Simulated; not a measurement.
# Pd3OsGe2Ca4, a composed functional: a self-consistent calculation at fixed positions

Program: an electronic-structure code (development build), plane waves with its own PAW datasets. The cell is a crystal's, with a point defect. It was generated, and needn't be a real material.

## Input

Lengths are in Å, energies in eV and positions fractional. Keys for the starting density, mixing and convergence are left out.

```yaml
crystal:
  lattice:
    - [-4.997624, 0.006696, 2.7769]
    - [-0.002429, -0.000849, 5.549426]
    - [-0.012111, 7.644057, 2.773543]
  atoms:
    - { symbol: Pd, position: [0.836967, 0.558618, 0.257143] }
    - { symbol: Pd, position: [0.179855, 0.644665, 0.746229] }
    - { symbol: Pd, position: [0.669053, 0.61608, 0.758305] }
    - { symbol: Os, position: [0.328287, 0.049631, 0.235639] }
    - { symbol: Ge, position: [0.008864, 0.357604, 0.992811] }
    - { symbol: Ge, position: [0.503514, 0.597592, 0.508841] }
    - { symbol: Ca, position: [0.833708, 0.974418, 0.410399] }
    - { symbol: Ca, position: [0.166728, 0.222629, 0.59375] }
    - { symbol: Ca, position: [0.658637, 0.066174, 0.906215] }
    - { symbol: Ca, position: [0.331382, 0.637405, 0.076427] }
kpoints:
  mp_grid: { grid: [4, 4, 3], shift: [0.5, 0.5, 0.5] }
magnetization:
  spin_polarized: false
scf:
  occupations: { method: gaussian, width: 0.012 }
  lower_state_search: "off"
hamiltonian:
  pseudopotentials: { kind: paw }
  xc: { exchange: { b88: 0.39, slater: 0.61 }, correlation: lyp }
basis:
  ecutwfc: 420
```

## Result

- Free energy: -47353.3623 eV per cell, -4735.3362 eV per atom (its zero depends on the PAW datasets)
- Energy extrapolated to zero smearing: -47353.3620 eV per cell
- Valence electrons: 138
- k-points at the start of the run: 24
- Spin: not polarised

Electrons near each atom are the smooth valence density's integral over a sphere (radii in Å: Pd 1.40, Os 1.40, Ge 1.40, Ca 1.40). The spheres may overlap, only waves up to 11 Å⁻¹ are summed, and the values aren't ionic charges.

| Atom | Electrons |
|---|---|
| Pd 1 | 17.40 |
| Pd 2 | 17.47 |
| Pd 3 | 17.46 |
| Os 4 | 14.81 |
| Ge 5 | 13.20 |
| Ge 6 | 13.20 |
| Ca 7 | 8.49 |
| Ca 8 | 8.49 |
| Ca 9 | 8.53 |
| Ca 10 | 8.56 |

Long-wave Fourier components of the smooth valence density, as its integral over the cell times exp(-iG·r), in electrons:

| h k l | d, Å | Re | Im |
|---|---|---|---|
| 0 0 1 | 7.644 | 1.43 | 4.46 |
| 1 0 0 | 4.996 | 0.58 | 0.42 |
| 1 1 1 | 4.627 | -22.7 | 18.1 |
| 0 1 0 | 4.625 | -28.5 | 17.3 |
| 1 1 0 | 4.624 | -12.7 | -23.7 |
| 0 1 1 | 4.620 | -13.4 | -24.9 |
| 1 0 1 | 4.188 | 11.6 | -5.30 |
| 1 0 -1 | 4.177 | 6.28 | 1.21 |
| 0 0 2 | 3.822 | -18.3 | 0.30 |
| 1 1 2 | 3.517 | 5.87 | 5.04 |
| 0 1 -1 | 3.516 | 7.96 | 5.95 |
| 1 1 -1 | 3.513 | 1.76 | -11.9 |
| 0 1 2 | 3.510 | 7.40 | -12.6 |
| 1 0 2 | 3.040 | -22.9 | -0.84 |

This state isn't known to be the ground state.
